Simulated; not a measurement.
# Ta2Eu3N6, PBE: a self-consistent calculation at fixed positions

Program: an electronic-structure code (development build), plane waves with its own PAW datasets. The cell is a known structure type with other elements put in, then strained and with its atoms displaced. It was generated, and needn't be a real material.

## Input

Lengths are in Å, energies in eV and positions fractional. Keys for the starting density, mixing and convergence are left out.

```yaml
crystal:
  lattice:
    - [-0.087452, 4.206663, 0.039037]
    - [4.20998, -0.087452, 0.046727]
    - [1.943794, 1.961467, -9.988036]
  atoms:
    - { symbol: Ta, position: [0.397082, 0.408132, 0.195533] }
    - { symbol: Ta, position: [0.597588, 0.611721, 0.797808] }
    - { symbol: Eu, position: [0.008721, 0.005364, 0.001881] }
    - { symbol: Eu, position: [0.820468, 0.82075, 0.361247] }
    - { symbol: Eu, position: [0.18889, 0.180991, 0.631162] }
    - { symbol: "N", position: [0.305083, 0.308937, 0.38974] }
    - { symbol: "N", position: [0.685852, 0.698923, 0.605186] }
    - { symbol: "N", position: [0.91469, 0.423791, 0.171549] }
    - { symbol: "N", position: [0.41058, 0.913307, 0.17005] }
    - { symbol: "N", position: [0.082715, 0.592336, 0.830016] }
    - { symbol: "N", position: [0.583198, 0.107241, 0.826028] }
kpoints:
  mp_grid: { grid: [4, 4, 2], shift: [0.5, 0.0, 0.0] }
magnetization:
  spin_polarized: false
scf:
  occupations: { method: fermi_dirac }
  lower_state_search: "off"
hamiltonian:
  pseudopotentials: { kind: paw }
  xc: pbe
basis:
  ecutwfc: 420
```

## Result

- Free energy: -48461.2292 eV per cell, -4405.5663 eV per atom (its zero depends on the PAW datasets)
- Energy extrapolated to zero smearing: -48460.0420 eV per cell
- Valence electrons: 107
- k-points at the start of the run: 16
- Spin: not polarised

Electrons near each atom are the smooth valence density's integral over a sphere (radii in Å: Ta 1.40, Eu 1.40, N 1.02). The spheres may overlap, only waves up to 11 Å⁻¹ are summed, and the values aren't ionic charges.

| Atom | Electrons |
|---|---|
| Ta 1 | 11.60 |
| Ta 2 | 11.60 |
| Eu 3 | 14.65 |
| Eu 4 | 14.65 |
| Eu 5 | 14.65 |
| N 6 | 4.79 |
| N 7 | 4.81 |
| N 8 | 4.85 |
| N 9 | 4.84 |
| N 10 | 4.82 |
| N 11 | 4.82 |

Long-wave Fourier components of the smooth valence density, as its integral over the cell times exp(-iG·r), in electrons:

| h k l | d, Å | Re | Im |
|---|---|---|---|
| 0 0 1 | 10.028 | 4.14 | -0.61 |
| 0 0 2 | 5.014 | -13.7 | -1.14 |
| 0 1 0 | 4.136 | 5.33 | 0.40 |
| 1 0 0 | 4.130 | 4.82 | -1.36 |
| 1 0 1 | 4.098 | 5.69 | -1.72 |
| 0 1 1 | 4.098 | 5.12 | 0.25 |
| 0 1 -1 | 3.598 | 0.77 | -0.25 |
| 1 0 -1 | 3.591 | 1.81 | 0.72 |
| 1 0 2 | 3.527 | 0.95 | -0.57 |
| 0 1 2 | 3.523 | 1.65 | -1.58 |
| 0 0 3 | 3.342 | 4.23 | 0.11 |
| 1 -1 0 | 3.038 | 35.3 | -0.27 |
| 0 1 -2 | 2.937 | 30.9 | -1.56 |
| 1 0 -2 | 2.931 | 31.5 | -1.97 |

This state isn't known to be the ground state.
